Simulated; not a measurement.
# Ba2Y2F12, PBE: a self-consistent calculation at fixed positions

Program: an electronic-structure code (development build), plane waves with its own PAW datasets. The cell is a known structure type with other elements put in, at an estimated volume. It was generated, and needn't be a real material.

## Input

Lengths are in Å, energies in eV and positions fractional. Keys for the starting density, mixing and convergence are left out.

```yaml
crystal:
  lattice:
    - [3.943772, 5.831196, 0.0]
    - [3.943772, -5.831196, 0.0]
    - [0.0, 0.0, -5.659192]
  atoms:
    - { symbol: Ba, position: [0.25, 0.75, 0.5584] }
    - { symbol: Ba, position: [0.75, 0.25, 0.4416] }
    - { symbol: "Y", position: [0.25, 0.25, 0.0] }
    - { symbol: "Y", position: [0.75, 0.75, 0.0] }
    - { symbol: F, position: [0.43, 0.57, 0.847] }
    - { symbol: F, position: [0.07, 0.93, 0.847] }
    - { symbol: F, position: [0.57, 0.43, 0.153] }
    - { symbol: F, position: [0.93, 0.07, 0.153] }
    - { symbol: F, position: [0.677, 0.927, 0.753] }
    - { symbol: F, position: [0.823, 0.573, 0.753] }
    - { symbol: F, position: [0.927, 0.677, 0.247] }
    - { symbol: F, position: [0.573, 0.823, 0.247] }
    - { symbol: F, position: [0.323, 0.073, 0.247] }
    - { symbol: F, position: [0.177, 0.427, 0.247] }
    - { symbol: F, position: [0.073, 0.323, 0.753] }
    - { symbol: F, position: [0.427, 0.177, 0.753] }
kpoints:
  mp_grid: { grid: [3, 3, 3], shift: [0.5, 0.5, 0.0] }
magnetization:
  spin_polarized: false
scf:
  occupations: { method: fermi_dirac, width: 0.0342 }
  lower_state_search: "off"
hamiltonian:
  pseudopotentials: { kind: paw }
  xc: pbe
basis:
  ecutwfc: 420
```

## Result

- Free energy: -29317.2318 eV per cell, -1832.3270 eV per atom (its zero depends on the PAW datasets)
- Energy extrapolated to zero smearing: -29317.1755 eV per cell
- Valence electrons: 126
- k-points at the start of the run: 8
- Spin: not polarised

Electrons near each atom are the smooth valence density's integral over a sphere (radii in Å: Ba 1.40, Y 1.40, F 0.96). The spheres may overlap, only waves up to 11 Å⁻¹ are summed, and the values aren't ionic charges.

| Atom | Electrons |
|---|---|
| Ba 1 | 7.30 |
| Ba 2 | 7.30 |
| Y 3 | 9.37 |
| Y 4 | 9.37 |
| F 5 | 6.67 |
| F 6 | 6.67 |
| F 7 | 6.67 |
| F 8 | 6.67 |
| F 9 | 6.69 |
| F 10 | 6.69 |
| F 11 | 6.69 |
| F 12 | 6.69 |
| F 13 | 6.69 |
| F 14 | 6.69 |
| F 15 | 6.69 |
| F 16 | 6.69 |

Long-wave Fourier components of the smooth valence density, as its integral over the cell times exp(-iG·r), in electrons:

| h k l | d, Å | Re | Im |
|---|---|---|---|
| 1 -1 0 | 5.831 | 19.9 | 0.00 |
| 0 0 1 | 5.659 | 20.0 | 0.00 |
| 0 1 1 | 4.278 | -1.29 | 0.00 |
| 0 1 -1 | 4.278 | 1.29 | 0.00 |
| 1 0 1 | 4.278 | 1.29 | 0.00 |
| 1 0 -1 | 4.278 | -1.29 | 0.00 |
| 1 -1 1 | 4.061 | 32.6 | 0.00 |
| 1 -1 -1 | 4.061 | 32.6 | 0.00 |
| 1 1 0 | 3.944 | -18.0 | 0.00 |
| 0 2 0 | 3.267 | -4.92 | 0.00 |
| 2 0 0 | 3.267 | -4.92 | 0.00 |
| 1 1 1 | 3.236 | -6.44 | 0.00 |
| 1 1 -1 | 3.236 | -6.44 | 0.00 |
| 1 -2 1 | 2.969 | 4.97 | 0.00 |

This state isn't known to be the ground state.
